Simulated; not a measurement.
# Cr2Fe2O6, r2SCAN +U: a self-consistent calculation at fixed positions

Program: an electronic-structure code (development build), plane waves with its own PAW datasets. The cell is strained, with displaced atoms. It was generated, and needn't be a real material.

## Input

Lengths are in Å, energies in eV and positions fractional. Keys for the starting density, mixing and convergence are left out.

```yaml
crystal:
  lattice:
    - [2.507657, 4.469936, 0.139947]
    - [-2.478686, 4.45321, 0.107628]
    - [-2.458716, 1.609854, 4.698911]
  atoms:
    - { symbol: Cr, position: [0.335382, 0.292124, 0.071103], spin: 3.0 }
    - { symbol: Cr, position: [0.650037, 0.705421, 0.940742], spin: 3.0 }
    - { symbol: Fe, position: [0.136515, 0.715693, 0.432561], spin: 4.0 }
    - { symbol: Fe, position: [0.858037, 0.289151, 0.558996], spin: 4.0 }
    - { symbol: O, position: [0.553353, 0.189328, 0.758639] }
    - { symbol: O, position: [0.27236, 0.792862, 0.749931] }
    - { symbol: O, position: [0.94524, 0.513378, 0.764656] }
    - { symbol: O, position: [0.433746, 0.817956, 0.237144] }
    - { symbol: O, position: [0.724366, 0.207997, 0.247448] }
    - { symbol: O, position: [0.0722, 0.486325, 0.237961] }
kpoints:
  mp_grid: { grid: [4, 5, 4], shift: [0.0, 0.0, 0.5] }
magnetization:
  spin_polarized: true
scf:
  occupations: { method: fermi_dirac }
  lower_state_search: full
hamiltonian:
  pseudopotentials: { kind: paw }
  xc: r2scan
  hubbard:
    projectors: all-electron-ortho-atomic
    sites:
      - { species: Cr, l: d, u_eff: 5.35 }
      - { species: Fe, l: d, u_eff: 5.12 }
    double_counting: amf
basis:
  ecutwfc: 500
```

## Result

- Free energy: -19161.4592 eV per cell, -1916.1459 eV per atom (its zero depends on the PAW datasets)
- Energy extrapolated to zero smearing: -19161.4558 eV per cell
- Valence electrons: 96
- k-points at the start of the run: 40
- Spin: collinear
- Total spin moment of the cell: about 0.0 μB

Electrons near each atom are the smooth valence density's integral over a sphere (radii in Å: Cr 1.40, Fe 1.40, O 0.95). The spheres may overlap, only waves up to 11 Å⁻¹ are summed, and the values aren't ionic charges. The spin moments are the program's own, from other spheres that don't overlap.

| Atom | Electrons | Spin moment, μB |
|---|---|---|
| Cr 1 | 14.31 | 0.58 |
| Cr 2 | 13.98 | 0.63 |
| Fe 3 | 15.53 | -0.55 |
| Fe 4 | 15.42 | -0.41 |
| O 5 | 5.74 | -0.12 |
| O 6 | 5.71 | -0.12 |
| O 7 | 5.78 | 0.02 |
| O 8 | 5.78 | -0.06 |
| O 9 | 5.73 | -0.10 |
| O 10 | 5.82 | -0.07 |

Long-wave Fourier components of the smooth valence density, as its integral over the cell times exp(-iG·r), in electrons:

| h k l | d, Å | Re | Im |
|---|---|---|---|
| 0 0 1 | 4.668 | -2.14 | -1.38 |
| 1 0 0 | 4.211 | 2.90 | -1.19 |
| 1 1 0 | 4.180 | 0.56 | -0.15 |
| 0 1 1 | 4.165 | -0.57 | 0.44 |
| 1 1 1 | 3.858 | -16.1 | -0.69 |
| 0 1 0 | 3.663 | -14.5 | -0.13 |
| 1 0 -1 | 3.641 | -12.9 | -0.42 |
| 1 0 1 | 2.783 | -31.6 | -0.81 |
| 0 1 2 | 2.747 | -29.9 | 0.15 |
| 1 1 -1 | 2.682 | -31.7 | -0.73 |
| 2 1 0 | 2.559 | 23.5 | 2.45 |
| 1 2 1 | 2.545 | 26.5 | 0.62 |
| 1 -1 -1 | 2.493 | 24.9 | 1.22 |
| 1 1 2 | 2.433 | -1.48 | -0.89 |

A later search on this cell and these settings reached a state 4.7 meV per atom lower, so the state above isn't the ground state.
